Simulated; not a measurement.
# Cr2CaTeO6, a composed functional: a self-consistent calculation at fixed positions

Program: an electronic-structure code (development build), plane waves with its own PAW datasets. The cell is a slab in vacuum. It was generated, and needn't be a real material.

## Input

Lengths are in Å, energies in eV and positions fractional. Keys for the starting density, mixing and convergence are left out.

```yaml
crystal:
  lattice:
    - [5.380634, 0.0, 0.0]
    - [2.626009, -4.722592, 0.0]
    - [0.0, 0.0, 14.095335]
  atoms:
    - { symbol: Cr, position: [0.301092, 0.297647, 0.038541], spin: 3.0 }
    - { symbol: Cr, position: [0.975815, 0.949104, 0.191287], spin: 3.0 }
    - { symbol: Ca, position: [0.293821, 0.296801, 0.26778], spin: 0.0 }
    - { symbol: Te, position: [0.632482, 0.619666, 0.114828], spin: 0.0 }
    - { symbol: O, position: [0.782561, 0.314913, 0.041047], spin: 0.0 }
    - { symbol: O, position: [0.479072, 0.465464, 0.185736], spin: 0.0 }
    - { symbol: O, position: [0.471736, 0.936024, 0.186607], spin: 0.0 }
    - { symbol: O, position: [0.795376, 0.765687, 0.045311], spin: 0.0 }
    - { symbol: O, position: [0.314499, 0.777607, 0.044725], spin: 0.0 }
    - { symbol: O, position: [0.946282, 0.464338, 0.192245], spin: 0.0 }
kpoints:
  mp_grid: { grid: [4, 4, 1], shift: [0.5, 0.0, 0.0] }
magnetization:
  spin_polarized: true
scf:
  occupations: { method: fermi_dirac, width: 0.1019 }
hamiltonian:
  pseudopotentials: { kind: paw }
  xc: { exchange: { slater: 0.29, pbe: 0.71 }, correlation: pbesol }
basis:
  ecutwfc: 420
```

## Result

- Free energy: -18812.7281 eV per cell, -1881.2728 eV per atom (its zero depends on the PAW datasets)
- Energy extrapolated to zero smearing: -18812.6111 eV per cell
- Valence electrons: 90
- k-points at the start of the run: 8
- Spin: collinear
- Total spin moment of the cell: about 8.0 μB

Electrons near each atom are the smooth valence density's integral over a sphere (radii in Å: Cr 1.40, Ca 1.40, Te 1.40, O 0.95). The spheres may overlap, only waves up to 11 Å⁻¹ are summed, and the values aren't ionic charges. The spin moments are the program's own, from other spheres that don't overlap.

| Atom | Electrons | Spin moment, μB |
|---|---|---|
| Cr 1 | 12.45 | 3.73 |
| Cr 2 | 12.58 | 3.77 |
| Ca 3 | 9.20 | 0.01 |
| Te 4 | 17.32 | 0.00 |
| O 5 | 5.72 | -0.18 |
| O 6 | 5.90 | -0.01 |
| O 7 | 5.83 | -0.03 |
| O 8 | 5.76 | -0.16 |
| O 9 | 5.70 | -0.19 |
| O 10 | 5.83 | -0.01 |

Long-wave Fourier components of the smooth valence density, as its integral over the cell times exp(-iG·r), in electrons:

| h k l | d, Å | Re | Im |
|---|---|---|---|
| 0 0 1 | 14.095 | 52.9 | -57.1 |
| 0 0 2 | 7.048 | -2.53 | -47.8 |
| 0 1 0 | 4.723 | -9.77 | -0.51 |
| 1 0 0 | 4.702 | -7.51 | -1.51 |
| 0 0 3 | 4.698 | -9.99 | -10.6 |
| 1 1 0 | 4.648 | -5.45 | -4.37 |
| 0 1 1 | 4.478 | -7.70 | 7.10 |
| 0 1 -1 | 4.478 | -8.78 | -0.84 |
| 1 0 1 | 4.461 | -7.65 | 5.56 |
| 1 0 -1 | 4.461 | -6.33 | 0.29 |
| 1 1 1 | 4.414 | -4.45 | -4.51 |
| 1 1 -1 | 4.414 | 0.09 | -8.26 |
| 0 1 2 | 3.923 | 3.28 | 6.70 |
| 0 1 -2 | 3.923 | -15.2 | -5.40 |

This state isn't known to be the ground state.
